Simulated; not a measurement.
# Lu2I2O2, PBE: a self-consistent calculation at fixed positions

Program: an electronic-structure code (development build), plane waves with its own PAW datasets. The cell is strained, with displaced atoms. It was generated, and needn't be a real material.

## Input

Lengths are in Å, energies in eV and positions fractional. Keys for the starting density, mixing and convergence are left out.

```yaml
crystal:
  lattice:
    - [3.845091, 0.01955, 0.026268]
    - [0.01955, 3.835543, 0.004704]
    - [0.062558, 0.011202, 9.082364]
  atoms:
    - { symbol: Lu, position: [0.795253, 0.74103, 0.401502] }
    - { symbol: Lu, position: [0.24733, 0.250481, 0.61168] }
    - { symbol: I, position: [0.246178, 0.252595, 0.174746] }
    - { symbol: I, position: [0.774173, 0.718977, 0.825667] }
    - { symbol: O, position: [0.733244, 0.242013, 0.499982] }
    - { symbol: O, position: [0.27078, 0.741982, 0.501244] }
kpoints:
  mp_grid: { grid: [5, 5, 2], shift: [0.5, 0.0, 0.5] }
magnetization:
  spin_polarized: false
scf:
  occupations: { method: fermi_dirac }
  lower_state_search: "off"
hamiltonian:
  pseudopotentials: { kind: paw }
  xc: pbe
total_charge: 2
basis:
  ecutwfc: 420
```

## Result

- Free energy: -45654.8234 eV per cell, -7609.1372 eV per atom (its zero depends on the PAW datasets)
- Energy extrapolated to zero smearing: -45654.7284 eV per cell
- Valence electrons: 94
- k-points at the start of the run: 25
- Spin: not polarised

Electrons near each atom are the smooth valence density's integral over a sphere (radii in Å: Lu 1.40, I 1.40, O 0.95). The spheres may overlap, only waves up to 11 Å⁻¹ are summed, and the values aren't ionic charges.

| Atom | Electrons |
|---|---|
| Lu 1 | 23.13 |
| Lu 2 | 23.02 |
| I 3 | 14.74 |
| I 4 | 14.78 |
| O 5 | 5.77 |
| O 6 | 5.78 |

Long-wave Fourier components of the smooth valence density, as its integral over the cell times exp(-iG·r), in electrons:

| h k l | d, Å | Re | Im |
|---|---|---|---|
| 0 0 1 | 9.082 | -34.6 | 1.57 |
| 0 0 2 | 4.541 | 5.83 | -0.87 |
| 1 0 0 | 3.845 | 6.70 | -0.89 |
| 0 1 0 | 3.835 | -3.69 | -0.23 |
| 1 0 1 | 3.558 | -0.19 | -1.94 |
| 0 1 1 | 3.536 | 2.56 | -2.23 |
| 0 1 -1 | 3.530 | -2.92 | 0.24 |
| 1 0 -1 | 3.523 | -4.77 | 1.16 |
| 0 0 3 | 3.027 | -15.3 | -1.56 |
| 1 0 2 | 2.954 | -48.8 | 7.90 |
| 0 1 2 | 2.933 | -47.5 | 0.59 |
| 0 1 -2 | 2.927 | 49.3 | 5.11 |
| 1 0 -2 | 2.915 | 47.3 | -2.61 |
| 1 1 0 | 2.729 | -41.9 | 3.29 |

This state isn't known to be the ground state.
